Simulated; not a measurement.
# O6Tl6F2C2, PBE: a self-consistent calculation at fixed positions

Program: an electronic-structure code (development build), plane waves with its own PAW datasets. The cell is strained, with displaced atoms. It was generated, and needn't be a real material.

## Input

Lengths are in Å, energies in eV and positions fractional. Keys for the starting density, mixing and convergence are left out.

```yaml
crystal:
  lattice:
    - [3.766819, 6.370759, -0.015431]
    - [-3.657507, 6.366376, 0.003098]
    - [-0.014973, -0.005714, 6.01086]
  atoms:
    - { symbol: O, position: [0.667934, 0.504805, 0.250399] }
    - { symbol: O, position: [0.320915, 0.49414, 0.760803] }
    - { symbol: O, position: [0.81229, 0.172445, 0.245994] }
    - { symbol: O, position: [0.180783, 0.830766, 0.750697] }
    - { symbol: O, position: [0.015319, 0.309413, 0.249662] }
    - { symbol: O, position: [0.992069, 0.688021, 0.741726] }
    - { symbol: Tl, position: [0.253189, 0.912534, 0.247434] }
    - { symbol: Tl, position: [0.750433, 0.101153, 0.754775] }
    - { symbol: Tl, position: [0.846823, 0.741026, 0.253808] }
    - { symbol: Tl, position: [0.159179, 0.261301, 0.755494] }
    - { symbol: F, position: [0.495809, 0.005454, 0.004474] }
    - { symbol: F, position: [0.502888, 0.99661, 0.498103] }
    - { symbol: C, position: [0.831824, 0.308942, 0.236572] }
    - { symbol: C, position: [0.163445, 0.669989, 0.749227] }
    - { symbol: Tl, position: [0.415366, 0.337867, 0.254551] }
    - { symbol: Tl, position: [0.607788, 0.660554, 0.742986] }
kpoints:
  mp_grid: { grid: [3, 3, 3], shift: [0.0, 0.0, 0.0] }
magnetization:
  spin_polarized: false
scf:
  occupations: { method: fermi_dirac }
  lower_state_search: "off"
hamiltonian:
  pseudopotentials: { kind: paw }
  xc: pbe
basis:
  ecutwfc: 420
```

## Result

- Free energy: -74185.7837 eV per cell, -4636.6115 eV per atom (its zero depends on the PAW datasets)
- Energy extrapolated to zero smearing: -74185.7837 eV per cell
- Valence electrons: 136
- k-points at the start of the run: 14
- Spin: not polarised

Electrons near each atom are the smooth valence density's integral over a sphere (radii in Å: O 0.95, Tl 1.40, F 0.96, C 1.06). The spheres may overlap, only waves up to 11 Å⁻¹ are summed, and the values aren't ionic charges.

| Atom | Electrons |
|---|---|
| O 1 | 5.84 |
| O 2 | 6.00 |
| O 3 | 6.30 |
| O 4 | 5.99 |
| O 5 | 5.82 |
| O 6 | 6.06 |
| Tl 7 | 11.15 |
| Tl 8 | 11.13 |
| Tl 9 | 11.14 |
| Tl 10 | 11.16 |
| F 11 | 6.64 |
| F 12 | 6.64 |
| C 13 | 6.52 |
| C 14 | 6.67 |
| Tl 15 | 11.16 |
| Tl 16 | 11.13 |

Long-wave Fourier components of the smooth valence density, as its integral over the cell times exp(-iG·r), in electrons:

| h k l | d, Å | Re | Im |
|---|---|---|---|
| 1 0 0 | 6.440 | -5.40 | 0.62 |
| 0 1 0 | 6.388 | 5.53 | -1.18 |
| 1 1 0 | 6.369 | -6.33 | 0.55 |
| 0 0 1 | 6.011 | 0.34 | -0.28 |
| 1 0 -1 | 4.406 | -9.01 | -2.38 |
| 0 1 1 | 4.385 | -10.1 | -2.88 |
| 1 0 1 | 4.383 | 9.69 | 0.85 |
| 1 1 -1 | 4.375 | 11.0 | 0.88 |
| 0 1 -1 | 4.370 | 11.0 | -0.52 |
| 1 1 1 | 4.367 | -9.54 | -1.01 |
| 1 -1 0 | 3.712 | -1.94 | -1.54 |
| 2 1 0 | 3.700 | 2.10 | 1.28 |
| 1 2 0 | 3.671 | 0.27 | -2.73 |
| 2 0 0 | 3.220 | -8.33 | -1.29 |

This state isn't known to be the ground state.
